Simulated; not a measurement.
# Au3F9, r2SCAN: a self-consistent calculation at fixed positions

Program: an electronic-structure code (development build), plane waves with its own PAW datasets. The cell is a known structure type with other elements put in, at an estimated volume. It was generated, and needn't be a real material. It carries a charge of -1 e.

## Input

Lengths are in Å, energies in eV and positions fractional. Keys for the starting density, mixing and convergence are left out.

```yaml
crystal:
  lattice:
    - [5.281337, 0.0, 0.0]
    - [-2.640669, 4.573774, 0.0]
    - [0.0, 0.0, 7.404331]
  atoms:
    - { symbol: Au, position: [0.0, 0.0, 0.0] }
    - { symbol: Au, position: [0.3333, 0.6667, 0.667] }
    - { symbol: Au, position: [0.6667, 0.3333, 0.333] }
    - { symbol: F, position: [0.667, 0.667, 0.5] }
    - { symbol: F, position: [0.333, 0.0, 0.5] }
    - { symbol: F, position: [0.0, 0.333, 0.5] }
    - { symbol: F, position: [0.167, 0.833, 0.167] }
    - { symbol: F, position: [0.167, 0.334, 0.167] }
    - { symbol: F, position: [0.666, 0.833, 0.167] }
    - { symbol: F, position: [0.833, 0.167, 0.833] }
    - { symbol: F, position: [0.334, 0.167, 0.833] }
    - { symbol: F, position: [0.833, 0.666, 0.833] }
kpoints:
  mp_grid: { grid: [4, 4, 3], shift: [0.0, 0.0, 0.5] }
magnetization:
  spin_polarized: false
scf:
  occupations: { method: fermi_dirac }
  lower_state_search: "off"
hamiltonian:
  pseudopotentials: { kind: paw }
  xc: r2scan
total_charge: -1
basis:
  ecutwfc: 500
```

## Result

- Free energy: -46756.6421 eV per cell, -3896.3868 eV per atom (its zero depends on the PAW datasets)
- Energy extrapolated to zero smearing: -46756.5076 eV per cell
- Valence electrons: 121
- k-points at the start of the run: 17
- Spin: not polarised

Electrons near each atom are the smooth valence density's integral over a sphere (radii in Å: Au 1.40, F 0.96). The spheres may overlap, only waves up to 11 Å⁻¹ are summed, and the values aren't ionic charges.

| Atom | Electrons |
|---|---|
| Au 1 | 18.38 |
| Au 2 | 17.55 |
| Au 3 | 17.55 |
| F 4 | 6.67 |
| F 5 | 6.67 |
| F 6 | 6.67 |
| F 7 | 6.67 |
| F 8 | 6.67 |
| F 9 | 6.67 |
| F 10 | 6.67 |
| F 11 | 6.67 |
| F 12 | 6.67 |

Long-wave Fourier components of the smooth valence density, as the integral over the cell of the density times exp(-iG·r), in electrons:

| h k l | d, Å | Re | Im |
|---|---|---|---|
| 0 0 1 | 7.404 | -0.32 | 0.00 |
| 1 0 0 | 4.574 | 6.04 | 0.00 |
| 0 1 0 | 4.574 | 6.04 | 0.00 |
| 1 -1 0 | 4.574 | 6.02 | 0.00 |
| 1 0 1 | 3.891 | 35.2 | 0.00 |
| 1 0 -1 | 3.891 | 11.7 | 0.00 |
| 0 1 1 | 3.891 | 11.7 | 0.00 |
| 0 1 -1 | 3.891 | 35.2 | 0.00 |
| 1 -1 1 | 3.891 | 11.7 | 0.00 |
| 1 -1 -1 | 3.891 | 35.2 | 0.00 |
| 0 0 2 | 3.702 | -0.40 | 0.00 |
| 1 0 2 | 2.878 | -10.8 | 0.00 |
| 1 0 -2 | 2.878 | 38.9 | 0.00 |
| 0 1 2 | 2.878 | 38.9 | 0.00 |

This state isn't known to be the ground state.
